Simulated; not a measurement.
# Fe4Si2O8, r2SCAN: a self-consistent calculation at fixed positions

Program: an electronic-structure code (development build), plane waves with its own PAW datasets. The cell matches entry 9000735 of the Crystallography Open Database, at 1.048 times its volume per atom.

## Input

Lengths are in Å, energies in eV and positions fractional. Keys for the starting density, mixing and convergence are left out.

```yaml
crystal:
  lattice:
    - [0.0, 4.18243654, 4.18243654]
    - [4.18243654, 0.0, 4.18243654]
    - [4.18243654, 4.18243654, 0.0]
  atoms:
    - { symbol: Fe, position: [0.5, 0.5, 0.5] }
    - { symbol: Fe, position: [0.0, 0.5, 0.5] }
    - { symbol: Fe, position: [0.5, 0.5, 0.0] }
    - { symbol: Fe, position: [0.5, 0.0, 0.5] }
    - { symbol: Si, position: [0.125, 0.125, 0.125] }
    - { symbol: Si, position: [0.875, 0.875, 0.875] }
    - { symbol: O, position: [0.2409, 0.2409, 0.2409] }
    - { symbol: O, position: [0.2227, 0.7591, 0.7591] }
    - { symbol: O, position: [0.2409, 0.2409, 0.7773] }
    - { symbol: O, position: [0.7591, 0.2227, 0.7591] }
    - { symbol: O, position: [0.7773, 0.2409, 0.2409] }
    - { symbol: O, position: [0.7591, 0.7591, 0.7591] }
    - { symbol: O, position: [0.2409, 0.7773, 0.2409] }
    - { symbol: O, position: [0.7591, 0.7591, 0.2227] }
kpoints:
  mp_grid: { grid: [4, 4, 4], shift: [0.0, 0.0, 0.0] }
magnetization:
  spin_polarized: false
scf:
  occupations: { method: fermi_dirac }
  lower_state_search: "off"
hamiltonian:
  pseudopotentials: { kind: paw }
  xc: r2scan
basis:
  ecutwfc: 500
```

## Result

- Free energy: -23770.3976 eV per cell, -1697.8855 eV per atom (its zero depends on the PAW datasets)
- Energy extrapolated to zero smearing: -23770.3928 eV per cell
- Valence electrons: 120
- k-points at the start of the run: 8
- Spin: not polarised

Electrons near each atom are the smooth valence density's integral over a sphere (radii in Å: Fe 1.40, Si 1.40, O 0.95). The spheres may overlap, only waves up to 11 Å⁻¹ are summed, and the values aren't ionic charges.

| Atom | Electrons |
|---|---|
| Fe 1 | 15.40 |
| Fe 2 | 15.40 |
| Fe 3 | 15.40 |
| Fe 4 | 15.40 |
| Si 5 | 6.29 |
| Si 6 | 6.29 |
| O 7 | 5.80 |
| O 8 | 5.80 |
| O 9 | 5.80 |
| O 10 | 5.80 |
| O 11 | 5.80 |
| O 12 | 5.80 |
| O 13 | 5.80 |
| O 14 | 5.80 |

Long-wave Fourier components of the smooth valence density, as its integral over the cell times exp(-iG·r), in electrons:

| h k l | d, Å | Re | Im |
|---|---|---|---|
| 0 0 1 | 4.830 | -20.6 | 0.00 |
| 0 1 0 | 4.830 | -20.6 | 0.00 |
| 1 0 0 | 4.830 | -20.6 | 0.00 |
| 1 1 1 | 4.830 | 20.6 | 0.00 |
| 0 1 -1 | 2.957 | 2.10 | 0.00 |
| 1 0 -1 | 2.957 | 2.10 | 0.00 |
| 1 1 2 | 2.957 | -2.10 | 0.00 |
| 1 2 1 | 2.957 | -2.10 | 0.00 |
| 1 -1 0 | 2.957 | 2.10 | 0.00 |
| 2 1 1 | 2.957 | -2.10 | 0.00 |
| 0 1 2 | 2.522 | -22.1 | 0.00 |
| 0 2 1 | 2.522 | -22.1 | 0.00 |
| 1 0 2 | 2.522 | -22.1 | 0.00 |
| 1 1 -1 | 2.522 | 22.1 | 0.00 |

This state isn't known to be the ground state.
